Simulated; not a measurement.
# Au5Ho, PBE: a self-consistent calculation at fixed positions

Program: an electronic-structure code (development build), plane waves with its own PAW datasets. The cell is a known structure type with other elements put in, then strained and with its atoms displaced. It was generated, and needn't be a real material.

## Input

Lengths are in Å, energies in eV and positions fractional. Keys for the starting density, mixing and convergence are left out.

```yaml
crystal:
  lattice:
    - [2.756919, 4.649282, -0.004618]
    - [-2.854672, 4.70572, -0.050062]
    - [0.035328, -0.024542, 4.347848]
  atoms:
    - { symbol: Au, position: [0.356784, 0.303143, 0.932892] }
    - { symbol: Au, position: [0.655288, 0.710212, 0.97171] }
    - { symbol: Ho, position: [0.968809, 0.018694, 0.017278] }
    - { symbol: Au, position: [0.536981, 0.488263, 0.546517] }
    - { symbol: Au, position: [0.504197, 0.001016, 0.510875] }
    - { symbol: Au, position: [0.04566, 0.488747, 0.46127] }
kpoints:
  mp_grid: { grid: [4, 4, 4], shift: [0.0, 0.5, 0.0] }
magnetization:
  spin_polarized: false
scf:
  occupations: { method: fermi_dirac }
  lower_state_search: "off"
hamiltonian:
  pseudopotentials: { kind: paw }
  xc: pbe
basis:
  ecutwfc: 420
```

## Result

- Free energy: -77063.1488 eV per cell, -12843.8581 eV per atom (its zero depends on the PAW datasets)
- Energy extrapolated to zero smearing: -77062.7669 eV per cell
- Valence electrons: 116
- k-points at the start of the run: 32
- Spin: not polarised

Electrons near each atom are the smooth valence density's integral over a sphere (radii in Å: Au 1.40, Ho 1.40). The spheres may overlap, only waves up to 11 Å⁻¹ are summed, and the values aren't ionic charges.

| Atom | Electrons |
|---|---|
| Au 1 | 18.37 |
| Au 2 | 18.18 |
| Ho 3 | 18.89 |
| Au 4 | 18.22 |
| Au 5 | 18.31 |
| Au 6 | 18.05 |

Long-wave Fourier components of the smooth valence density, as its integral over the cell times exp(-iG·r), in electrons:

| h k l | d, Å | Re | Im |
|---|---|---|---|
| 0 1 0 | 4.855 | -7.44 | -4.00 |
| 1 0 0 | 4.768 | -17.3 | 3.66 |
| 1 1 0 | 4.677 | -16.8 | 4.20 |
| 0 0 1 | 4.347 | 1.16 | 8.64 |
| 0 1 -1 | 3.271 | 16.4 | 4.82 |
| 1 0 1 | 3.225 | 13.1 | -8.76 |
| 0 1 1 | 3.207 | 21.3 | -2.17 |
| 1 1 -1 | 3.202 | 13.6 | 0.53 |
| 1 0 -1 | 3.200 | 11.6 | 17.4 |
| 1 1 1 | 3.166 | 10.9 | 0.33 |
| 1 -1 0 | 2.805 | 22.1 | 4.85 |
| 1 2 0 | 2.749 | 21.9 | -3.19 |
| 2 1 0 | 2.702 | 24.5 | 9.44 |
| 0 2 0 | 2.427 | 23.5 | 1.19 |

This state isn't known to be the ground state.
